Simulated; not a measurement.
# BiAgNa2Cl6, r2SCAN: a self-consistent calculation at fixed positions

Program: an electronic-structure code (development build), plane waves with its own PAW datasets. The cell is a known structure type with other elements put in, at an estimated volume, with no exact symmetry. It was generated, and needn't be a real material.

## Input

Lengths are in Å, energies in eV and positions fractional. Keys for the starting density, mixing and convergence are left out.

```yaml
crystal:
  lattice:
    - [0.20301429, 5.11778817, 5.12149081]
    - [5.52062758, 0.15431838, 5.17018672]
    - [5.60837971, 5.2542362, 0.06656726]
  atoms:
    - { symbol: Bi, position: [0.013838, 0.977397, 0.027127] }
    - { symbol: Ag, position: [0.531402, 0.476348, 0.502621] }
    - { symbol: Na, position: [0.818508, 0.705969, 0.740054] }
    - { symbol: Na, position: [0.199474, 0.28508, 0.278842] }
    - { symbol: Cl, position: [0.795522, 0.709496, 0.278657] }
    - { symbol: Cl, position: [0.228583, 0.245167, 0.745916] }
    - { symbol: Cl, position: [0.242749, 0.780375, 0.741072] }
    - { symbol: Cl, position: [0.756515, 0.265068, 0.228076] }
    - { symbol: Cl, position: [0.739707, 0.247025, 0.759885] }
    - { symbol: Cl, position: [0.239107, 0.759336, 0.238271] }
kpoints:
  mp_grid: { grid: [3, 3, 3], shift: [0.0, 0.0, 0.0] }
magnetization:
  spin_polarized: false
scf:
  occupations: { method: fermi_dirac }
  lower_state_search: "off"
hamiltonian:
  pseudopotentials: { kind: paw }
  xc: r2scan
basis:
  ecutwfc: 500
```

## Result

- Free energy: -29504.5257 eV per cell, -2950.4526 eV per atom (its zero depends on the PAW datasets)
- Energy extrapolated to zero smearing: -29504.5257 eV per cell
- Valence electrons: 94
- k-points at the start of the run: 14
- Spin: not polarised

Electrons near each atom are the smooth valence density's integral over a sphere (radii in Å: Bi 1.40, Ag 1.40, Na 1.40, Cl 1.28). The spheres may overlap, only waves up to 11 Å⁻¹ are summed, and the values aren't ionic charges.

| Atom | Electrons |
|---|---|
| Bi 1 | 12.94 |
| Ag 2 | 17.99 |
| Na 3 | 8.02 |
| Na 4 | 8.03 |
| Cl 5 | 6.31 |
| Cl 6 | 6.29 |
| Cl 7 | 6.22 |
| Cl 8 | 6.24 |
| Cl 9 | 6.29 |
| Cl 10 | 6.41 |

Long-wave Fourier components of the smooth valence density, as its integral over the cell times exp(-iG·r), in electrons:

| h k l | d, Å | Re | Im |
|---|---|---|---|
| 1 1 1 | 6.185 | -1.41 | -0.18 |
| 0 0 1 | 6.084 | -6.71 | -1.36 |
| 0 1 0 | 5.953 | -8.84 | -1.32 |
| 1 0 0 | 5.883 | 4.40 | 1.85 |
| 0 1 1 | 5.456 | 25.3 | 3.42 |
| 1 1 0 | 5.112 | 23.7 | -1.53 |
| 1 0 1 | 5.103 | 22.8 | -5.92 |
| 1 1 2 | 3.833 | 28.1 | -7.82 |
| 1 2 1 | 3.771 | 28.8 | 1.44 |
| 1 0 -1 | 3.691 | 26.9 | -0.33 |
| 1 -1 0 | 3.629 | 24.3 | -11.8 |
| 2 1 1 | 3.616 | 27.7 | -8.13 |
| 0 1 -1 | 3.607 | 28.0 | 2.65 |
| 1 2 2 | 3.323 | -8.97 | -1.35 |

This state isn't known to be the ground state.
